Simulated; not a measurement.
# Yb2Nb2O8, a composed functional: a self-consistent calculation at fixed positions

Program: an electronic-structure code (development build), plane waves with its own PAW datasets. The cell is a known structure type with other elements put in, at an estimated volume. It was generated, and needn't be a real material.

## Input

Lengths are in Å, energies in eV and positions fractional. Keys for the starting density, mixing and convergence are left out.

```yaml
crystal:
  lattice:
    - [-0.151874, 5.398536, 3.463929]
    - [3.600509, 0.0, 3.463929]
    - [3.904257, 0.0, -3.463929]
  atoms:
    - { symbol: Yb, position: [0.7526, 0.6237, 0.1263] }
    - { symbol: Yb, position: [0.2474, 0.3763, 0.8737] }
    - { symbol: Nb, position: [0.7156, 0.1422, 0.6078] }
    - { symbol: Nb, position: [0.2844, 0.8578, 0.3922] }
    - { symbol: O, position: [0.5636, 0.4299, 0.779] }
    - { symbol: O, position: [0.5636, 0.0065, 0.2846] }
    - { symbol: O, position: [0.4364, 0.5701, 0.221] }
    - { symbol: O, position: [0.4364, 0.9935, 0.7154] }
    - { symbol: O, position: [0.9198, 0.2878, 0.5543] }
    - { symbol: O, position: [0.9198, 0.7924, 0.8655] }
    - { symbol: O, position: [0.0802, 0.7122, 0.4457] }
    - { symbol: O, position: [0.0802, 0.2076, 0.1345] }
kpoints:
  mp_grid: { grid: [4, 4, 4], shift: [0.5, 0.0, 0.0] }
magnetization:
  spin_polarized: false
scf:
  occupations: { method: fermi_dirac }
  lower_state_search: "off"
hamiltonian:
  pseudopotentials: { kind: paw }
  xc:
    exchange: { pbe: { weight: 1.0, kappa: 0.91, mu: 0.1997 } }
    correlation: lyp
basis:
  ecutwfc: 420
```

## Result

- Free energy: -41148.8067 eV per cell, -3429.0672 eV per atom (its zero depends on the PAW datasets)
- Energy extrapolated to zero smearing: -41148.5082 eV per cell
- Valence electrons: 122
- k-points at the start of the run: 22
- Spin: not polarised

Electrons near each atom are the smooth valence density's integral over a sphere (radii in Å: Yb 1.40, Nb 1.40, O 0.95). The spheres may overlap, only waves up to 11 Å⁻¹ are summed, and the values aren't ionic charges.

| Atom | Electrons |
|---|---|
| Yb 1 | 22.10 |
| Yb 2 | 22.10 |
| Nb 3 | 12.56 |
| Nb 4 | 12.56 |
| O 5 | 5.81 |
| O 6 | 5.81 |
| O 7 | 5.81 |
| O 8 | 5.81 |
| O 9 | 5.83 |
| O 10 | 5.83 |
| O 11 | 5.83 |
| O 12 | 5.83 |

Long-wave Fourier components of the smooth valence density, as its integral over the cell times exp(-iG·r), in electrons:

| h k l | d, Å | Re | Im |
|---|---|---|---|
| 1 0 0 | 5.399 | -4.66 | 0.00 |
| 0 0 1 | 4.687 | 9.80 | 0.00 |
| 1 0 -1 | 4.687 | -9.80 | 0.00 |
| 0 1 0 | 4.523 | -15.1 | 0.00 |
| 1 1 0 | 4.523 | -15.1 | 0.00 |
| 1 1 1 | 3.079 | -47.1 | 0.00 |
| 1 -1 -1 | 3.079 | 47.1 | 0.00 |
| 1 0 1 | 2.960 | 10.9 | 0.00 |
| 2 0 -1 | 2.960 | -10.9 | 0.00 |
| 1 -1 0 | 2.917 | 8.41 | 0.00 |
| 2 1 0 | 2.917 | 8.41 | 0.00 |
| 0 1 -1 | 2.915 | -44.4 | 0.00 |
| 2 1 -1 | 2.915 | 44.4 | 0.00 |
| 2 0 0 | 2.699 | -20.6 | 0.00 |

This state isn't known to be the ground state.
